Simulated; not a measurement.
# Zn6Ge3La2, a composed functional: a self-consistent calculation at fixed positions

Program: an electronic-structure code (development build), plane waves with its own PAW datasets. The cell matches entry 1533546 of the Crystallography Open Database, at 1.037 times its volume per atom.

## Input

Lengths are in Å, energies in eV and positions fractional. Keys for the starting density, mixing and convergence are left out.

```yaml
crystal:
  lattice:
    - [7.801757, 0.0, 0.0]
    - [-3.900878, 6.756523, 0.0]
    - [0.0, 0.0, 4.199638]
  atoms:
    - { symbol: Zn, position: [0.188, 0.0, 0.0] }
    - { symbol: Zn, position: [0.812, 0.812, 0.0] }
    - { symbol: Zn, position: [0.0, 0.188, 0.0] }
    - { symbol: Ge, position: [0.3775, 0.0, 0.5] }
    - { symbol: Ge, position: [0.6225, 0.6225, 0.5] }
    - { symbol: Ge, position: [0.0, 0.3775, 0.5] }
    - { symbol: La, position: [0.3333, 0.6667, 0.0] }
    - { symbol: La, position: [0.6667, 0.3333, 0.0] }
    - { symbol: Zn, position: [0.7089, 0.0, 0.5] }
    - { symbol: Zn, position: [0.2911, 0.2911, 0.5] }
    - { symbol: Zn, position: [0.0, 0.7089, 0.5] }
kpoints:
  mp_grid: { grid: [3, 3, 4], shift: [0.0, 0.0, 0.5] }
magnetization:
  spin_polarized: false
scf:
  occupations: { method: fermi_dirac, width: 0.0383 }
  lower_state_search: "off"
hamiltonian:
  pseudopotentials: { kind: paw }
  xc: { exchange: { slater: 0.54, rpw86: 0.46 }, correlation: lyp }
basis:
  ecutwfc: 420
```

## Result

- Free energy: -44683.3030 eV per cell, -4062.1185 eV per atom (its zero depends on the PAW datasets)
- Energy extrapolated to zero smearing: -44683.2958 eV per cell
- Valence electrons: 136
- k-points at the start of the run: 8
- Spin: not polarised

Electrons near each atom are the smooth valence density's integral over a sphere (radii in Å: Zn 1.40, Ge 1.40, La 1.40). The spheres may overlap, only waves up to 11 Å⁻¹ are summed, and the values aren't ionic charges.

| Atom | Electrons |
|---|---|
| Zn 1 | 11.40 |
| Zn 2 | 11.40 |
| Zn 3 | 11.40 |
| Ge 4 | 13.14 |
| Ge 5 | 13.13 |
| Ge 6 | 13.14 |
| La 7 | 8.19 |
| La 8 | 8.19 |
| Zn 9 | 11.22 |
| Zn 10 | 11.22 |
| Zn 11 | 11.22 |

Long-wave Fourier components of the smooth valence density, as its integral over the cell times exp(-iG·r), in electrons:

| h k l | d, Å | Re | Im |
|---|---|---|---|
| 0 1 0 | 6.756 | 10.5 | 0.00 |
| 1 0 0 | 6.756 | 10.5 | 0.00 |
| 1 -1 0 | 6.756 | 10.5 | 0.00 |
| 0 0 1 | 4.200 | -21.6 | 0.00 |
| 1 1 0 | 3.901 | -16.7 | -14.2 |
| 1 -2 0 | 3.901 | -16.7 | -14.2 |
| 2 -1 0 | 3.901 | -16.7 | 14.2 |
| 0 1 1 | 3.567 | 11.3 | 0.00 |
| 0 1 -1 | 3.567 | 11.3 | 0.00 |
| 1 0 1 | 3.567 | 11.3 | 0.00 |
| 1 0 -1 | 3.567 | 11.3 | 0.00 |
| 1 -1 1 | 3.567 | 11.3 | 0.00 |
| 1 -1 -1 | 3.567 | 11.3 | 0.00 |
| 0 2 0 | 3.378 | -4.22 | 0.00 |

This state isn't known to be the ground state.
